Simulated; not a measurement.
# Mg2Sc2Tb, BLYP: a self-consistent calculation at fixed positions

Program: an electronic-structure code (development build), plane waves with its own PAW datasets. The cell is a known structure type with other elements put in, at an estimated volume. It was generated, and needn't be a real material.

## Input

Lengths are in Å, energies in eV and positions fractional. Keys for the starting density, mixing and convergence are left out.

```yaml
crystal:
  lattice:
    - [4.400433, 0.0, 0.0]
    - [-2.200216, 3.810887, 0.0]
    - [0.0, 0.0, 7.239391]
  atoms:
    - { symbol: Mg, position: [0.3333, 0.6667, 0.6308] }
    - { symbol: Mg, position: [0.6667, 0.3333, 0.3692] }
    - { symbol: Sc, position: [0.6667, 0.3333, 0.7471] }
    - { symbol: Sc, position: [0.3333, 0.6667, 0.2529] }
    - { symbol: Tb, position: [0.0, 0.0, 0.0] }
kpoints:
  mp_grid: { grid: [5, 5, 3], shift: [0.0, 0.0, 0.0] }
magnetization:
  spin_polarized: false
scf:
  occupations: { method: fermi_dirac }
  lower_state_search: "off"
hamiltonian:
  pseudopotentials: { kind: paw }
  xc: blyp
basis:
  ecutwfc: 420
```

## Result

- Free energy: -18093.7930 eV per cell, -3618.7586 eV per atom (its zero depends on the PAW datasets)
- Energy extrapolated to zero smearing: -18093.3907 eV per cell
- Valence electrons: 61
- k-points at the start of the run: 24
- Spin: not polarised

Electrons near each atom are the smooth valence density's integral over a sphere (radii in Å: Mg 1.40, Sc 1.40, Tb 1.40). The spheres may overlap, only waves up to 11 Å⁻¹ are summed, and the values aren't ionic charges.

| Atom | Electrons |
|---|---|
| Mg 1 | 9.21 |
| Mg 2 | 9.21 |
| Sc 3 | 9.71 |
| Sc 4 | 9.71 |
| Tb 5 | 16.96 |

Long-wave Fourier components of the smooth valence density, as its integral over the cell times exp(-iG·r), in electrons:

| h k l | d, Å | Re | Im |
|---|---|---|---|
| 0 0 1 | 7.239 | 4.12 | 0.00 |
| 0 1 0 | 3.811 | -1.76 | 0.00 |
| 1 0 0 | 3.811 | -1.76 | 0.00 |
| 1 -1 0 | 3.811 | -1.77 | 0.00 |
| 0 0 2 | 3.620 | -2.44 | 0.00 |
| 0 1 1 | 3.372 | 20.3 | 0.00 |
| 0 1 -1 | 3.372 | 15.3 | 0.00 |
| 1 0 1 | 3.372 | 15.3 | 0.00 |
| 1 0 -1 | 3.372 | 20.3 | 0.00 |
| 1 -1 1 | 3.372 | 20.3 | 0.00 |
| 1 -1 -1 | 3.372 | 15.3 | 0.00 |
| 0 1 2 | 2.624 | 27.6 | 0.00 |
| 0 1 -2 | 2.624 | 5.49 | 0.00 |
| 1 0 2 | 2.624 | 5.49 | 0.00 |

A later search on this cell and these settings reached a state 5.3 meV per atom lower, so the state above isn't the ground state.
